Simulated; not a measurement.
# S4Sb4I4, r2SCAN: a self-consistent calculation at fixed positions

Program: an electronic-structure code (development build), plane waves with its own PAW datasets. The cell matches entry 1535787 of the Crystallography Open Database, at 1.006 times its volume per atom.

## Input

Lengths are in Å, energies in eV and positions fractional. Keys for the starting density, mixing and convergence are left out.

```yaml
crystal:
  lattice:
    - [8.508007, 0.0, 0.0]
    - [0.0, 10.121422, 0.0]
    - [0.0, 0.0, 4.168823]
  atoms:
    - { symbol: S, position: [0.835, 0.06, 0.25] }
    - { symbol: S, position: [0.165, 0.94, 0.75] }
    - { symbol: S, position: [0.335, 0.44, 0.25] }
    - { symbol: S, position: [0.665, 0.56, 0.75] }
    - { symbol: Sb, position: [0.118, 0.13, 0.25] }
    - { symbol: Sb, position: [0.882, 0.87, 0.75] }
    - { symbol: Sb, position: [0.618, 0.37, 0.25] }
    - { symbol: Sb, position: [0.382, 0.63, 0.75] }
    - { symbol: I, position: [0.515, 0.825, 0.25] }
    - { symbol: I, position: [0.485, 0.175, 0.75] }
    - { symbol: I, position: [0.015, 0.675, 0.25] }
    - { symbol: I, position: [0.985, 0.325, 0.75] }
kpoints:
  mp_grid: { grid: [2, 2, 4], shift: [0.5, 0.0, 0.0] }
magnetization:
  spin_polarized: false
scf:
  occupations: { method: fermi_dirac, width: 0.0101 }
  lower_state_search: "off"
hamiltonian:
  pseudopotentials: { kind: paw }
  xc: r2scan
basis:
  ecutwfc: 500
```

## Result

- Free energy: -59735.5414 eV per cell, -4977.9618 eV per atom (its zero depends on the PAW datasets)
- Energy extrapolated to zero smearing: -59735.5414 eV per cell
- Valence electrons: 152
- k-points at the start of the run: 6
- Spin: not polarised

Electrons near each atom are the smooth valence density's integral over a sphere (radii in Å: S 1.32, Sb 1.40, I 1.40). The spheres may overlap, only waves up to 11 Å⁻¹ are summed, and the values aren't ionic charges.

| Atom | Electrons |
|---|---|
| S 1 | 5.21 |
| S 2 | 5.21 |
| S 3 | 5.21 |
| S 4 | 5.21 |
| Sb 5 | 12.81 |
| Sb 6 | 12.81 |
| Sb 7 | 12.81 |
| Sb 8 | 12.81 |
| I 9 | 15.08 |
| I 10 | 15.08 |
| I 11 | 15.08 |
| I 12 | 15.08 |

Long-wave Fourier components of the smooth valence density, as its integral over the cell times exp(-iG·r), in electrons:

| h k l | d, Å | Re | Im |
|---|---|---|---|
| 1 1 0 | 6.513 | 8.62 | 0.00 |
| 1 -1 0 | 6.513 | 8.62 | 0.00 |
| 0 2 0 | 5.061 | -22.5 | 0.00 |
| 1 2 0 | 4.349 | -24.2 | 0.00 |
| 1 -2 0 | 4.349 | 24.2 | 0.00 |
| 2 0 0 | 4.254 | 46.4 | 0.00 |
| 2 1 0 | 3.922 | -17.6 | 0.00 |
| 2 -1 0 | 3.922 | 17.6 | 0.00 |
| 0 1 1 | 3.855 | 7.59 | 0.00 |
| 0 1 -1 | 3.855 | -7.59 | 0.00 |
| 1 1 1 | 3.511 | -5.80 | 0.00 |
| 1 1 -1 | 3.511 | 5.80 | 0.00 |
| 1 -1 1 | 3.511 | -5.80 | 0.00 |
| 1 -1 -1 | 3.511 | 5.80 | 0.00 |

This state isn't known to be the ground state.
